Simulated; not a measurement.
# Br6Ti2Cs2, PBE: a self-consistent calculation at fixed positions

Program: an electronic-structure code (development build), plane waves with its own PAW datasets. The cell matches entry 8103963 of the Crystallography Open Database, at 1.031 times its volume per atom.

## Input

Lengths are in Å, energies in eV and positions fractional. Keys for the starting density, mixing and convergence are left out.

```yaml
crystal:
  lattice:
    - [3.866911, 6.697686, 0.0]
    - [-3.866911, 6.697686, 0.0]
    - [0.0, 0.0, 6.421618]
  atoms:
    - { symbol: Br, position: [0.163, 0.163, 0.25] }
    - { symbol: Br, position: [0.837, 0.326, 0.75] }
    - { symbol: Br, position: [0.674, 0.163, 0.25] }
    - { symbol: Br, position: [0.837, 0.837, 0.75] }
    - { symbol: Br, position: [0.163, 0.674, 0.25] }
    - { symbol: Br, position: [0.326, 0.837, 0.75] }
    - { symbol: Ti, position: [0.0, 0.0, 0.0] }
    - { symbol: Ti, position: [0.0, 0.0, 0.5] }
    - { symbol: Cs, position: [0.3333, 0.3334, 0.75] }
    - { symbol: Cs, position: [0.6666, 0.6667, 0.25] }
kpoints:
  mp_grid: { grid: [3, 3, 3], shift: [0.0, 0.0, 0.0] }
magnetization:
  spin_polarized: false
scf:
  occupations: { method: fermi_dirac }
  lower_state_search: "off"
hamiltonian:
  pseudopotentials: { kind: paw }
  xc: pbe
basis:
  ecutwfc: 420
```

## Result

- Free energy: -33053.5387 eV per cell, -3305.3539 eV per atom (its zero depends on the PAW datasets)
- Energy extrapolated to zero smearing: -33053.3323 eV per cell
- Valence electrons: 84
- k-points at the start of the run: 8
- Spin: not polarised

Electrons near each atom are the smooth valence density's integral over a sphere (radii in Å: Br 1.40, Ti 1.40, Cs 1.40). The spheres may overlap, only waves up to 11 Å⁻¹ are summed, and the values aren't ionic charges.

| Atom | Electrons |
|---|---|
| Br 1 | 6.11 |
| Br 2 | 6.11 |
| Br 3 | 6.11 |
| Br 4 | 6.11 |
| Br 5 | 6.11 |
| Br 6 | 6.11 |
| Ti 7 | 10.70 |
| Ti 8 | 10.70 |
| Cs 9 | 6.68 |
| Cs 10 | 6.68 |

Long-wave Fourier components of the smooth valence density, as its integral over the cell times exp(-iG·r), in electrons:

| h k l | d, Å | Re | Im |
|---|---|---|---|
| 0 1 0 | 6.698 | 21.1 | 0.00 |
| 1 0 0 | 6.698 | 21.1 | 0.00 |
| 1 1 0 | 6.698 | 21.1 | 0.00 |
| 0 1 1 | 4.635 | 1.36 | 0.00 |
| 0 1 -1 | 4.635 | -1.36 | 0.00 |
| 1 0 1 | 4.635 | 1.36 | 0.00 |
| 1 0 -1 | 4.635 | -1.36 | 0.00 |
| 1 1 1 | 4.635 | -1.36 | 0.00 |
| 1 1 -1 | 4.635 | 1.36 | 0.00 |
| 1 -1 0 | 3.867 | 17.8 | 0.01 |
| 1 2 0 | 3.867 | 17.8 | 0.00 |
| 2 1 0 | 3.867 | 17.8 | 0.00 |
| 0 2 0 | 3.349 | 1.88 | 0.00 |
| 2 0 0 | 3.349 | 1.88 | 0.00 |

This state isn't known to be the ground state.
